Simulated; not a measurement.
# Be2K2F8Pb, PBE: a self-consistent calculation at fixed positions

Program: an electronic-structure code (development build), plane waves with its own PAW datasets. The cell is strained, with displaced atoms. It was generated, and needn't be a real material.

## Input

Lengths are in Å, energies in eV and positions fractional. Keys for the starting density, mixing and convergence are left out.

```yaml
crystal:
  lattice:
    - [5.461253, -0.034865, -0.020142]
    - [-2.760821, 4.748489, -0.032485]
    - [-2.765923, 1.532892, 6.835402]
  atoms:
    - { symbol: Be, position: [0.417174, 0.599594, 0.218798] }
    - { symbol: Be, position: [0.591463, 0.411928, 0.772353] }
    - { symbol: K, position: [0.19989, 0.790966, 0.618533] }
    - { symbol: K, position: [0.787606, 0.205434, 0.383498] }
    - { symbol: F, position: [0.330853, 0.66991, 0.989629] }
    - { symbol: F, position: [0.66084, 0.327208, 0.009523] }
    - { symbol: Pb, position: [0.010009, 0.005305, 0.99534] }
    - { symbol: F, position: [0.282018, 0.736287, 0.286343] }
    - { symbol: F, position: [0.276967, 0.267442, 0.2921] }
    - { symbol: F, position: [0.730845, 0.721737, 0.290569] }
    - { symbol: F, position: [0.724726, 0.267211, 0.713446] }
    - { symbol: F, position: [0.26276, 0.272061, 0.705576] }
    - { symbol: F, position: [0.715237, 0.740386, 0.703463] }
kpoints:
  mp_grid: { grid: [4, 4, 3], shift: [0.5, 0.0, 0.5] }
magnetization:
  spin_polarized: false
scf:
  occupations: { method: fermi_dirac }
  lower_state_search: "off"
hamiltonian:
  pseudopotentials: { kind: paw }
  xc: pbe
basis:
  ecutwfc: 420
```

## Result

- Free energy: -21650.4785 eV per cell, -1665.4214 eV per atom (its zero depends on the PAW datasets)
- Energy extrapolated to zero smearing: -21650.4785 eV per cell
- Valence electrons: 92
- k-points at the start of the run: 24
- Spin: not polarised

Electrons near each atom are the smooth valence density's integral over a sphere (radii in Å: Be 1.31, K 1.40, F 0.96, Pb 1.40). The spheres may overlap, only waves up to 11 Å⁻¹ are summed, and the values aren't ionic charges.

| Atom | Electrons |
|---|---|
| Be 1 | 6.33 |
| Be 2 | 5.84 |
| K 3 | 7.86 |
| K 4 | 7.86 |
| F 5 | 6.75 |
| F 6 | 6.73 |
| Pb 7 | 11.65 |
| F 8 | 6.76 |
| F 9 | 6.76 |
| F 10 | 6.80 |
| F 11 | 6.76 |
| F 12 | 6.78 |
| F 13 | 6.77 |

Long-wave Fourier components of the smooth valence density, as its integral over the cell times exp(-iG·r), in electrons:

| h k l | d, Å | Re | Im |
|---|---|---|---|
| 0 0 1 | 6.838 | 4.05 | 0.33 |
| 1 -1 -1 | 4.631 | 0.90 | -0.55 |
| 0 1 0 | 4.628 | 1.58 | -0.29 |
| 1 0 0 | 4.569 | -0.59 | -0.67 |
| 1 -1 0 | 4.319 | 5.85 | 0.05 |
| 1 0 -1 | 4.301 | 5.65 | -1.84 |
| 0 1 1 | 4.266 | 6.05 | 0.23 |
| 0 1 -1 | 3.509 | -2.62 | -0.82 |
| 1 -1 -2 | 3.483 | -1.86 | -0.68 |
| 1 0 1 | 3.440 | -2.45 | -0.07 |
| 0 0 2 | 3.419 | -10.8 | -0.05 |
| 1 0 -2 | 3.116 | 11.6 | -0.54 |
| 1 -1 1 | 3.111 | 10.1 | -0.25 |
| 0 1 2 | 3.072 | 10.9 | -0.02 |

This state isn't known to be the ground state.
